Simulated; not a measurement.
# LuRh2Si2, PBE: a self-consistent calculation at fixed positions

Program: an electronic-structure code (development build), plane waves with its own PAW datasets. The cell is a known structure type with other elements put in, at an estimated volume. It was generated, and needn't be a real material.

## Input

Lengths are in Å, energies in eV and positions fractional. Keys for the starting density, mixing and convergence are left out.

```yaml
crystal:
  lattice:
    - [0.0, 4.151112, 0.0]
    - [4.151112, 0.0, 0.0]
    - [2.075556, 2.075556, -4.728409]
  atoms:
    - { symbol: Lu, position: [0.0, 0.0, 0.0] }
    - { symbol: Rh, position: [0.75, 0.25, 0.5] }
    - { symbol: Rh, position: [0.25, 0.75, 0.5] }
    - { symbol: Si, position: [0.278, 0.278, 0.444] }
    - { symbol: Si, position: [0.722, 0.722, 0.556] }
kpoints:
  mp_grid: { grid: [5, 5, 4], shift: [0.0, 0.0, 0.0] }
magnetization:
  spin_polarized: false
scf:
  occupations: { method: fermi_dirac }
  lower_state_search: "off"
hamiltonian:
  pseudopotentials: { kind: paw }
  xc: pbe
basis:
  ecutwfc: 420
```

## Result

- Free energy: -28806.9261 eV per cell, -5761.3852 eV per atom (its zero depends on the PAW datasets)
- Energy extrapolated to zero smearing: -28806.8715 eV per cell
- Valence electrons: 67
- k-points at the start of the run: 33
- Spin: not polarised

Electrons near each atom are the smooth valence density's integral over a sphere (radii in Å: Lu 1.40, Rh 1.40, Si 1.40). The spheres may overlap, only waves up to 11 Å⁻¹ are summed, and the values aren't ionic charges.

| Atom | Electrons |
|---|---|
| Lu 1 | 22.90 |
| Rh 2 | 17.43 |
| Rh 3 | 17.43 |
| Si 4 | 5.38 |
| Si 5 | 5.38 |

Long-wave Fourier components of the smooth valence density, as its integral over the cell times exp(-iG·r), in electrons:

| h k l | d, Å | Re | Im |
|---|---|---|---|
| 0 0 1 | 4.728 | -11.6 | 0.00 |
| 0 1 0 | 3.801 | 18.7 | 0.00 |
| 0 1 1 | 3.801 | 18.7 | 0.00 |
| 1 0 0 | 3.801 | 18.7 | 0.00 |
| 1 0 1 | 3.801 | 18.7 | 0.00 |
| 1 1 1 | 2.935 | -2.16 | 0.00 |
| 1 -1 0 | 2.935 | -2.16 | 0.00 |
| 0 1 2 | 2.510 | 15.7 | 0.00 |
| 0 1 -1 | 2.510 | 15.7 | 0.00 |
| 1 0 2 | 2.510 | 15.7 | 0.00 |
| 1 0 -1 | 2.510 | 15.7 | 0.00 |
| 1 1 0 | 2.494 | 32.1 | 0.00 |
| 1 1 2 | 2.494 | 32.1 | 0.00 |
| 1 -1 1 | 2.494 | 32.1 | 0.00 |

This state isn't known to be the ground state.
